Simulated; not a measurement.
# As4Ti4, PBE: a self-consistent calculation at fixed positions

Program: an electronic-structure code (development build), plane waves with its own PAW datasets. The cell matches entry 1528330 of the Crystallography Open Database, at 1.005 times its volume per atom.

## Input

Lengths are in Å, energies in eV and positions fractional. Keys for the starting density, mixing and convergence are left out.

```yaml
crystal:
  lattice:
    - [1.827939, 3.166081, 0.0]
    - [-1.827939, 3.166081, 0.0]
    - [0.0, 0.0, 12.319811]
  atoms:
    - { symbol: As, position: [0.0, 0.0, 0.0] }
    - { symbol: As, position: [0.0, 0.0, 0.5] }
    - { symbol: As, position: [0.3333, 0.3334, 0.75] }
    - { symbol: As, position: [0.6666, 0.6667, 0.25] }
    - { symbol: Ti, position: [0.3333, 0.3334, 0.125] }
    - { symbol: Ti, position: [0.6666, 0.6667, 0.625] }
    - { symbol: Ti, position: [0.3333, 0.3334, 0.375] }
    - { symbol: Ti, position: [0.6667, 0.6667, 0.875] }
kpoints:
  mp_grid: { grid: [6, 6, 2], shift: [0.0, 0.0, 0.0] }
magnetization:
  spin_polarized: false
scf:
  occupations: { method: fermi_dirac, width: 0.0155 }
  lower_state_search: "off"
hamiltonian:
  pseudopotentials: { kind: paw }
  xc: pbe
basis:
  ecutwfc: 420
```

## Result

- Free energy: -29430.4300 eV per cell, -3678.8038 eV per atom (its zero depends on the PAW datasets)
- Energy extrapolated to zero smearing: -29430.4275 eV per cell
- Valence electrons: 108
- k-points at the start of the run: 40
- Spin: not polarised

Electrons near each atom are the smooth valence density's integral over a sphere (radii in Å: As 1.40, Ti 1.40). The spheres may overlap, only waves up to 11 Å⁻¹ are summed, and the values aren't ionic charges.

| Atom | Electrons |
|---|---|
| As 1 | 14.36 |
| As 2 | 14.36 |
| As 3 | 14.35 |
| As 4 | 14.35 |
| Ti 5 | 10.93 |
| Ti 6 | 10.93 |
| Ti 7 | 10.93 |
| Ti 8 | 10.93 |

Long-wave Fourier components of the smooth valence density, as its integral over the cell times exp(-iG·r), in electrons:

| h k l | d, Å | Re | Im |
|---|---|---|---|
| 0 0 2 | 6.160 | -0.06 | 0.00 |
| 0 1 0 | 3.166 | -4.72 | 0.01 |
| 1 0 0 | 3.166 | -4.72 | -0.01 |
| 1 1 0 | 3.166 | -4.72 | 0.00 |
| 0 0 4 | 3.080 | 11.5 | 0.00 |
| 0 1 1 | 3.066 | -0.44 | 0.00 |
| 0 1 -1 | 3.066 | 0.44 | 0.00 |
| 1 0 1 | 3.066 | -0.43 | 0.00 |
| 1 0 -1 | 3.066 | 0.44 | 0.00 |
| 1 1 1 | 3.066 | 0.43 | 0.00 |
| 1 1 -1 | 3.066 | -0.44 | 0.00 |
| 0 1 2 | 2.816 | 28.9 | 0.00 |
| 0 1 -2 | 2.816 | 28.9 | 0.00 |
| 1 0 2 | 2.816 | 28.9 | 0.01 |

This state isn't known to be the ground state.
